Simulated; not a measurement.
# Ge2BaRe2, PBE: a self-consistent calculation at fixed positions

Program: an electronic-structure code (development build), plane waves with its own PAW datasets. The cell is a known structure type with other elements put in, then strained and with its atoms displaced. It was generated, and needn't be a real material.

## Input

Lengths are in Å, energies in eV and positions fractional. Keys for the starting density, mixing and convergence are left out.

```yaml
crystal:
  lattice:
    - [0.000819, 4.175164, 0.001025]
    - [4.213869, 0.000819, 0.015978]
    - [2.081662, 2.086344, -6.813128]
  atoms:
    - { symbol: Ge, position: [0.359669, 0.347944, 0.299965] }
    - { symbol: Ge, position: [0.630607, 0.651152, 0.744035] }
    - { symbol: Ba, position: [0.03497, 0.999101, 0.974893] }
    - { symbol: Re, position: [0.750687, 0.221237, 0.511781] }
    - { symbol: Re, position: [0.242864, 0.770512, 0.481599] }
kpoints:
  mp_grid: { grid: [5, 5, 3], shift: [0.0, 0.0, 0.5] }
magnetization:
  spin_polarized: false
scf:
  occupations: { method: fermi_dirac }
  lower_state_search: "off"
hamiltonian:
  pseudopotentials: { kind: paw }
  xc: pbe
basis:
  ecutwfc: 420
```

## Result

- Free energy: -36274.8298 eV per cell, -7254.9660 eV per atom (its zero depends on the PAW datasets)
- Energy extrapolated to zero smearing: -36274.7424 eV per cell
- Valence electrons: 68
- k-points at the start of the run: 38
- Spin: not polarised

Electrons near each atom are the smooth valence density's integral over a sphere (radii in Å: Ge 1.40, Ba 1.40, Re 1.40). The spheres may overlap, only waves up to 11 Å⁻¹ are summed, and the values aren't ionic charges.

| Atom | Electrons |
|---|---|
| Ge 1 | 13.40 |
| Ge 2 | 13.13 |
| Ba 3 | 7.36 |
| Re 4 | 13.56 |
| Re 5 | 13.53 |

Long-wave Fourier components of the smooth valence density, as its integral over the cell times exp(-iG·r), in electrons:

| h k l | d, Å | Re | Im |
|---|---|---|---|
| 0 0 1 | 6.822 | -23.1 | 1.32 |
| 0 1 0 | 4.035 | -4.43 | 0.08 |
| 0 1 1 | 4.018 | -11.6 | 2.91 |
| 1 0 0 | 3.993 | -9.13 | -1.57 |
| 1 0 1 | 3.992 | -11.2 | 1.05 |
| 0 0 2 | 3.411 | 3.33 | 7.43 |
| 0 1 -1 | 3.103 | 16.9 | 1.97 |
| 0 1 2 | 3.079 | 18.4 | -3.33 |
| 1 0 -1 | 3.076 | 21.0 | 1.54 |
| 1 0 2 | 3.075 | 23.8 | -3.66 |
| 1 1 1 | 2.966 | 6.38 | -3.31 |
| 1 -1 0 | 2.965 | 6.55 | -0.12 |
| 1 1 0 | 2.726 | 13.1 | -0.03 |
| 1 -1 1 | 2.724 | 11.9 | 0.55 |

This state isn't known to be the ground state.
